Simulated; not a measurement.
# CrNi, PBE with spin-orbit coupling: a self-consistent calculation at fixed positions

Program: an electronic-structure code (development build), plane waves with its own PAW datasets. The cell is a known structure type with other elements put in, at an estimated volume, with no exact symmetry. It was generated, and needn't be a real material.

## Input

Lengths are in Å, energies in eV and positions fractional. Keys for the starting density, mixing and convergence are left out.

```yaml
crystal:
  lattice:
    - [3.38654755, 1.62866001, 1.77379903]
    - [1.54711644, 3.52310043, 1.72037783]
    - [1.55984025, 1.6614677, 3.52168028]
  atoms:
    - { symbol: Cr, position: [0.965512632, 0.018875755, 0.013737631], spin: 2.71, spin_axis: [0.0, 0.0, 1.0] }
    - { symbol: Ni, position: [0.491854176, 0.510274076, 0.507735431], spin: 1.81, spin_axis: [0.86603, 0.0, -0.5] }
kpoints:
  mp_grid: { grid: [8, 8, 8], shift: [0.0, 0.0, 0.5] }
magnetization:
  noncollinear: true
  spin_orbit: true
scf:
  occupations: { method: gaussian, width: 0.0405 }
hamiltonian:
  pseudopotentials: { kind: paw_fr }
  xc: pbe
basis:
  ecutwfc: 420
```

## Result

The moments were held by a constraint that the input above leaves out: spin_locking {"lock_directions": true}.

- Free energy: -9217.4220 eV per cell, -4608.7110 eV per atom (its zero depends on the PAW datasets)
- Energy extrapolated to zero smearing: -9217.4204 eV per cell
- Valence electrons: 32
- k-points at the start of the run: 512
- Spin: spinor wavefunctions
- Total spin moment of the cell: about (0.0, 0.0, 0.1) μB

Electrons near each atom are the smooth valence density's integral over a sphere (radii in Å: Cr 1.40, Ni 1.38). The spheres may overlap, only waves up to 11 Å⁻¹ are summed, and the values aren't ionic charges. The spin moments are the program's own, under a smooth weight round each atom that overlaps its neighbours', so an atom can show some of a neighbour's spin and they needn't add up to the total.

| Atom | Electrons | Spin moment (x, y, z), μB |
|---|---|---|
| Cr 1 | 13.84 | 0.00, 0.00, 0.10 |
| Ni 2 | 18.09 | 0.00, 0.00, 0.01 |

Long-wave Fourier components of the smooth valence density, as its integral over the cell times exp(-iG·r), in electrons:

| h k l | d, Å | Re | Im |
|---|---|---|---|
| 1 1 1 | 3.912 | -4.19 | 1.07 |
| 0 1 0 | 2.251 | -4.08 | -0.13 |
| 1 0 0 | 2.185 | -4.18 | 0.98 |
| 0 0 1 | 2.160 | -4.03 | -0.07 |
| 1 0 1 | 2.126 | 17.9 | 0.94 |
| 0 1 1 | 2.104 | 17.5 | -2.63 |
| 1 1 0 | 2.044 | 17.2 | 0.51 |
| 2 2 2 | 1.956 | 16.6 | -1.12 |
| 1 2 1 | 1.814 | 15.3 | -1.83 |
| 1 1 2 | 1.767 | 14.9 | -1.45 |
| 2 1 1 | 1.758 | 14.7 | 1.17 |
| 1 2 2 | 1.637 | -3.46 | 0.53 |
| 2 1 2 | 1.631 | -3.51 | 1.23 |
| 2 2 1 | 1.591 | -3.46 | 1.16 |
